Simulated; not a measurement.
# Ti2Fe4O10, PBE: a self-consistent calculation at fixed positions

Program: an electronic-structure code (development build), plane waves with its own PAW datasets. The cell is a slab in vacuum. It was generated, and needn't be a real material.

## Input

Lengths are in Å, energies in eV and positions fractional. Keys for the starting density, mixing and convergence are left out.

```yaml
crystal:
  lattice:
    - [10.030125, 0.0, 0.0]
    - [0.12682, -5.273375, 0.0]
    - [0.0, 0.0, 13.001637]
  atoms:
    - { symbol: Ti, position: [0.731534, 0.683036, 0.076599] }
    - { symbol: Ti, position: [0.26277, 0.567061, 0.243174] }
    - { symbol: Fe, position: [0.45935, 0.808673, 0.061761] }
    - { symbol: Fe, position: [0.954389, 0.478673, 0.254837] }
    - { symbol: Fe, position: [0.569516, 0.506992, 0.257296] }
    - { symbol: Fe, position: [0.056879, 0.829564, 0.068155] }
    - { symbol: O, position: [0.748828, 0.741352, 0.215687] }
    - { symbol: O, position: [0.252526, 0.495165, 0.097239] }
    - { symbol: O, position: [0.905395, 0.96548, 0.038611] }
    - { symbol: O, position: [0.40531, 0.080198, 0.013453] }
    - { symbol: O, position: [0.113641, 0.108149, 0.015767] }
    - { symbol: O, position: [0.610615, 0.948156, 0.031557] }
    - { symbol: O, position: [0.909503, 0.494965, 0.123046] }
    - { symbol: O, position: [0.397332, 0.798278, 0.212324] }
    - { symbol: O, position: [0.085007, 0.80284, 0.212119] }
    - { symbol: O, position: [0.58646, 0.50817, 0.111002] }
kpoints:
  mp_grid: { grid: [2, 4, 1], shift: [0.5, 0.5, 0.0] }
magnetization:
  spin_polarized: false
scf:
  occupations: { method: fermi_dirac }
  lower_state_search: "off"
hamiltonian:
  pseudopotentials: { kind: paw }
  xc: pbe
basis:
  ecutwfc: 420
```

## Result

- Free energy: -28575.9851 eV per cell, -1785.9991 eV per atom (its zero depends on the PAW datasets)
- Energy extrapolated to zero smearing: -28575.4233 eV per cell
- Valence electrons: 148
- k-points at the start of the run: 4
- Spin: not polarised

Electrons near each atom are the smooth valence density's integral over a sphere (radii in Å: Ti 1.40, Fe 1.40, O 0.95). The spheres may overlap, only waves up to 11 Å⁻¹ are summed, and the values aren't ionic charges.

| Atom | Electrons |
|---|---|
| Ti 1 | 11.87 |
| Ti 2 | 11.10 |
| Fe 3 | 16.82 |
| Fe 4 | 15.47 |
| Fe 5 | 15.22 |
| Fe 6 | 16.66 |
| O 7 | 5.52 |
| O 8 | 5.42 |
| O 9 | 5.53 |
| O 10 | 5.48 |
| O 11 | 5.40 |
| O 12 | 5.64 |
| O 13 | 5.57 |
| O 14 | 5.55 |
| O 15 | 5.50 |
| O 16 | 5.69 |

Long-wave Fourier components of the smooth valence density, as its integral over the cell times exp(-iG·r), in electrons:

| h k l | d, Å | Re | Im |
|---|---|---|---|
| 0 0 1 | 13.002 | 79.6 | -92.7 |
| 1 0 0 | 10.027 | -1.77 | 1.10 |
| 1 0 1 | 7.940 | 0.33 | -0.95 |
| 1 0 -1 | 7.940 | -4.37 | 0.00 |
| 0 0 2 | 6.501 | -4.56 | -59.8 |
| 1 0 2 | 5.455 | -1.09 | -2.30 |
| 1 0 -2 | 5.455 | -4.95 | -1.50 |
| 0 1 0 | 5.273 | -22.2 | 49.4 |
| 2 0 0 | 5.014 | 28.2 | -6.03 |
| 0 1 1 | 4.887 | 47.0 | 67.9 |
| 0 1 -1 | 4.887 | -16.9 | -6.59 |
| 1 1 0 | 4.714 | -0.48 | -15.4 |
| 2 0 1 | 4.678 | 12.8 | -19.4 |
| 2 0 -1 | 4.678 | 18.5 | 11.1 |

This state isn't known to be the ground state.
